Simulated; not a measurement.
# TbO2, PBE +U with spin-orbit coupling: a self-consistent calculation at fixed positions

Program: an electronic-structure code (development build), plane waves with its own PAW datasets. The cell is a known structure type with other elements put in, at an estimated volume. It was generated, and needn't be a real material.

## Input

Lengths are in Å, energies in eV and positions fractional. Keys for the starting density, mixing and convergence are left out.

```yaml
crystal:
  lattice:
    - [0.0, 2.58087436, 2.58087436]
    - [2.58087436, 0.0, 2.58087436]
    - [2.58087436, 2.58087436, 0.0]
  atoms:
    - { symbol: Tb, position: [0.0, 0.0, 0.0] }
    - { symbol: O, position: [0.25, 0.25, 0.25] }
    - { symbol: O, position: [0.75, 0.75, 0.75] }
kpoints:
  mp_grid: { grid: [6, 6, 6], shift: [0.0, 0.0, 0.0] }
magnetization:
  noncollinear: true
  spin_orbit: true
scf:
  occupations: { method: gaussian, width: 0.0166 }
hamiltonian:
  pseudopotentials: { kind: paw_fr }
  xc: pbe
  hubbard:
    projectors: all-electron-ortho-atomic
    sites: [{ species: Tb, l: f, u_eff: 5.07 }]
basis:
  ecutwfc: 420
```

## Result

- Free energy: -11086.4805 eV per cell, -3695.4935 eV per atom (its zero depends on the PAW datasets)
- Energy extrapolated to zero smearing: -11086.4799 eV per cell
- Valence electrons: 31
- k-points at the start of the run: 112 (the crystal's symmetry wasn't imposed)
- Spin: spinor wavefunctions, with every site's spin moment under 0.01 μB

Electrons near each atom are the smooth valence density's integral over a sphere (radii in Å: Tb 1.40, O 0.95). The spheres may overlap, only waves up to 11 Å⁻¹ are summed, and the values aren't ionic charges.

| Atom | Electrons |
|---|---|
| Tb 1 | 17.18 |
| O 2 | 5.70 |
| O 3 | 5.70 |

Eigenvalues of the Hubbard occupation matrices (spin and orbital together):

- Tb 1 4f: 0.02 0.02 0.02 0.02 0.06 0.06 0.96 0.96 0.99 0.99 0.99 0.99 0.99 0.99

Long-wave Fourier components of the smooth valence density, as its integral over the cell times exp(-iG·r), in electrons:

| h k l | d, Å | Re | Im |
|---|---|---|---|
| 0 0 1 | 2.980 | 11.5 | 0.00 |
| 0 1 0 | 2.980 | 11.5 | 0.00 |
| 1 0 0 | 2.980 | 11.5 | 0.00 |
| 1 1 1 | 2.980 | 11.5 | 0.00 |
| 0 1 1 | 2.581 | 2.08 | 0.00 |
| 1 0 1 | 2.581 | 2.08 | 0.00 |
| 1 1 0 | 2.581 | 2.08 | 0.00 |
| 0 1 -1 | 1.825 | 11.9 | 0.00 |
| 1 0 -1 | 1.825 | 11.9 | 0.00 |
| 1 1 2 | 1.825 | 11.9 | 0.00 |
| 1 2 1 | 1.825 | 11.9 | 0.00 |
| 1 -1 0 | 1.825 | 11.9 | 0.00 |
| 2 1 1 | 1.825 | 11.9 | 0.00 |
| 0 1 2 | 1.556 | 4.94 | 0.00 |

A later search on this cell and these settings reached a state 1826 meV per atom lower, so the state above isn't the ground state. An open f shell has many self-consistent states, and a run often ends in a higher one.
